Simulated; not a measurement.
# ScCu2Ge, r2SCAN: a self-consistent calculation at fixed positions

Program: an electronic-structure code (development build), plane waves with its own PAW datasets. The cell is a known structure type with other elements put in, then strained and with its atoms displaced. It was generated, and needn't be a real material.

## Input

Lengths are in Å, energies in eV and positions fractional. Keys for the starting density, mixing and convergence are left out.

```yaml
crystal:
  lattice:
    - [-0.037388, 3.284201, 3.227973]
    - [3.050732, 0.106686, 3.083899]
    - [3.207681, 3.297076, -0.050262]
  atoms:
    - { symbol: Sc, position: [0.474631, 0.554378, 0.508139] }
    - { symbol: Cu, position: [0.251331, 0.258466, 0.233096] }
    - { symbol: Cu, position: [0.746306, 0.709682, 0.793243] }
    - { symbol: Ge, position: [0.980209, 0.017688, 0.996843] }
kpoints:
  mp_grid: { grid: [5, 5, 5], shift: [0.0, 0.0, 0.0] }
magnetization:
  spin_polarized: false
scf:
  occupations: { method: fermi_dirac }
  lower_state_search: "off"
hamiltonian:
  pseudopotentials: { kind: paw }
  xc: r2scan
basis:
  ecutwfc: 500
```

## Result

- Free energy: -19706.7327 eV per cell, -4926.6832 eV per atom (its zero depends on the PAW datasets)
- Energy extrapolated to zero smearing: -19706.7099 eV per cell
- Valence electrons: 63
- k-points at the start of the run: 63
- Spin: not polarised

Electrons near each atom are the smooth valence density's integral over a sphere (radii in Å: Sc 1.40, Cu 1.40, Ge 1.40). The spheres may overlap, only waves up to 11 Å⁻¹ are summed, and the values aren't ionic charges.

| Atom | Electrons |
|---|---|
| Sc 1 | 9.60 |
| Cu 2 | 18.53 |
| Cu 3 | 18.54 |
| Ge 4 | 12.88 |

Long-wave Fourier components of the smooth valence density, as its integral over the cell times exp(-iG·r), in electrons:

| h k l | d, Å | Re | Im |
|---|---|---|---|
| 0 0 1 | 3.766 | 9.37 | 0.10 |
| 1 0 0 | 3.745 | 2.91 | 0.15 |
| 1 1 1 | 3.683 | 2.98 | 2.06 |
| 0 1 0 | 3.523 | -0.93 | 0.76 |
| 1 0 1 | 3.234 | -13.0 | 4.43 |
| 1 1 0 | 3.175 | -12.9 | -4.27 |
| 0 1 1 | 3.142 | -13.9 | -3.98 |
| 1 0 -1 | 2.306 | 37.4 | 4.07 |
| 2 1 1 | 2.302 | 38.0 | 1.72 |
| 1 1 2 | 2.299 | 37.3 | -2.35 |
| 0 1 -1 | 2.232 | 35.1 | 1.90 |
| 1 -1 0 | 2.211 | 35.8 | 1.75 |
| 1 2 1 | 2.167 | 35.2 | -0.02 |
| 2 1 2 | 1.968 | 7.40 | 1.54 |

This state isn't known to be the ground state.
